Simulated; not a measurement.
# Ta2Si2Nd, PBE: a self-consistent calculation at fixed positions

Program: an electronic-structure code (development build), plane waves with its own PAW datasets. The cell is a known structure type with other elements put in, at an estimated volume. It was generated, and needn't be a real material.

## Input

Lengths are in Å, energies in eV and positions fractional. Keys for the starting density, mixing and convergence are left out.

```yaml
crystal:
  lattice:
    - [0.0, 4.070578, 0.0]
    - [4.070578, 0.0, 0.0]
    - [2.035289, 2.035289, -4.983975]
  atoms:
    - { symbol: Ta, position: [0.75, 0.25, 0.5] }
    - { symbol: Ta, position: [0.25, 0.75, 0.5] }
    - { symbol: Si, position: [0.375, 0.375, 0.25] }
    - { symbol: Si, position: [0.625, 0.625, 0.75] }
    - { symbol: Nd, position: [0.0, 0.0, 0.0] }
kpoints:
  mp_grid: { grid: [5, 5, 4], shift: [0.5, 0.5, 0.0] }
magnetization:
  spin_polarized: false
scf:
  occupations: { method: fermi_dirac }
  lower_state_search: "off"
hamiltonian:
  pseudopotentials: { kind: paw }
  xc: pbe
basis:
  ecutwfc: 420
```

## Result

- Free energy: -28465.5748 eV per cell, -5693.1150 eV per atom (its zero depends on the PAW datasets)
- Energy extrapolated to zero smearing: -28465.3206 eV per cell
- Valence electrons: 48
- k-points at the start of the run: 33
- Spin: not polarised

Electrons near each atom are the smooth valence density's integral over a sphere (radii in Å: Ta 1.40, Si 1.40, Nd 1.40). The spheres may overlap, only waves up to 11 Å⁻¹ are summed, and the values aren't ionic charges.

| Atom | Electrons |
|---|---|
| Ta 1 | 11.84 |
| Ta 2 | 11.84 |
| Si 3 | 4.29 |
| Si 4 | 4.29 |
| Nd 5 | 11.67 |

Long-wave Fourier components of the smooth valence density, as its integral over the cell times exp(-iG·r), in electrons:

| h k l | d, Å | Re | Im |
|---|---|---|---|
| 0 0 1 | 4.984 | -9.73 | 0.00 |
| 0 1 0 | 3.768 | 5.76 | 0.00 |
| 0 1 1 | 3.768 | 5.76 | 0.00 |
| 1 0 0 | 3.768 | 5.76 | 0.00 |
| 1 0 1 | 3.768 | 5.76 | 0.00 |
| 1 1 1 | 2.878 | -4.42 | 0.00 |
| 1 -1 0 | 2.878 | -4.42 | 0.00 |
| 0 1 2 | 2.574 | 6.26 | 0.00 |
| 0 1 -1 | 2.574 | 6.26 | 0.00 |
| 1 0 2 | 2.574 | 6.26 | 0.00 |
| 1 0 -1 | 2.574 | 6.26 | 0.00 |
| 1 1 0 | 2.493 | 15.1 | 0.00 |
| 1 1 2 | 2.493 | 15.1 | 0.00 |
| 1 -1 1 | 2.493 | 15.1 | 0.00 |

This state isn't known to be the ground state.
